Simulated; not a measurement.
# P2Bi2F2Ca2, Hartree-Fock: a self-consistent calculation at fixed positions

Program: an electronic-structure code (development build), plane waves with its own PAW datasets. The cell is a known structure type with other elements put in, then strained and with its atoms displaced. It was generated, and needn't be a real material.

## Input

Lengths are in Å, energies in eV and positions fractional. Keys for the starting density, mixing and convergence are left out.

```yaml
crystal:
  lattice:
    - [2.776866, 2.870225, 0.10408]
    - [2.652688, -2.746046, -0.089141]
    - [-0.037878, -0.489901, -13.649325]
  atoms:
    - { symbol: P, position: [0.265982, 0.240136, 0.997858] }
    - { symbol: P, position: [0.751916, 0.760991, 0.994538] }
    - { symbol: Bi, position: [0.238339, 0.760002, 0.899987] }
    - { symbol: Bi, position: [0.733389, 0.242689, 0.098578] }
    - { symbol: F, position: [0.269676, 0.25709, 0.500859] }
    - { symbol: F, position: [0.761772, 0.758524, 0.495096] }
    - { symbol: Ca, position: [0.273708, 0.737712, 0.595759] }
    - { symbol: Ca, position: [0.728189, 0.233006, 0.396172] }
kpoints:
  mp_grid: { grid: [3, 3, 1], shift: [0, 0, 0] }
magnetization:
  spin_polarized: false
scf:
  occupations: { method: methfessel_paxton, width: 0.0572 }
hamiltonian:
  pseudopotentials: { kind: paw }
  xc: hf
basis:
  ecutwfc: 420
```

## Result

The hybrid ran on the mesh above. Its free energy and density were then corrected to a 5×5×2 mesh, by adding the change that a PBE run showed between the two meshes.

- Free energy: -31196.7173 eV per cell, -3899.5897 eV per atom (its zero depends on the PAW datasets)
- Valence electrons: 74
- k-points at the start of the run: 5
- Spin: not polarised

Electrons near each atom are the smooth valence density's integral over a sphere (radii in Å: P 1.39, Bi 1.40, F 0.96, Ca 1.40). The spheres may overlap, only waves up to 11 Å⁻¹ are summed, and the values aren't ionic charges.

| Atom | Electrons |
|---|---|
| P 1 | 5.49 |
| P 2 | 5.40 |
| Bi 3 | 13.39 |
| Bi 4 | 13.31 |
| F 5 | 6.86 |
| F 6 | 6.86 |
| Ca 7 | 8.27 |
| Ca 8 | 8.27 |

Long-wave Fourier components of the smooth valence density, as its integral over the cell times exp(-iG·r), in electrons:

| h k l | d, Å | Re | Im |
|---|---|---|---|
| 0 0 1 | 13.624 | 3.64 | -0.25 |
| 0 0 2 | 6.812 | 34.9 | 1.08 |
| 0 0 3 | 4.542 | -8.54 | 0.25 |
| 1 0 0 | 3.987 | -2.80 | 0.00 |
| 1 0 -1 | 3.882 | -17.9 | -0.81 |
| 0 1 0 | 3.813 | 1.67 | 0.03 |
| 1 0 1 | 3.774 | 20.2 | 1.15 |
| 0 1 1 | 3.716 | -17.4 | -0.85 |
| 0 1 -1 | 3.629 | 19.1 | 0.33 |
| 1 0 -2 | 3.522 | -6.46 | -1.98 |
| 0 0 4 | 3.406 | -7.30 | -0.20 |
| 0 1 2 | 3.393 | -5.38 | 1.63 |
| 1 0 2 | 3.365 | 3.84 | 1.12 |
| 0 1 -2 | 3.265 | 6.37 | -0.82 |

This state isn't known to be the ground state.
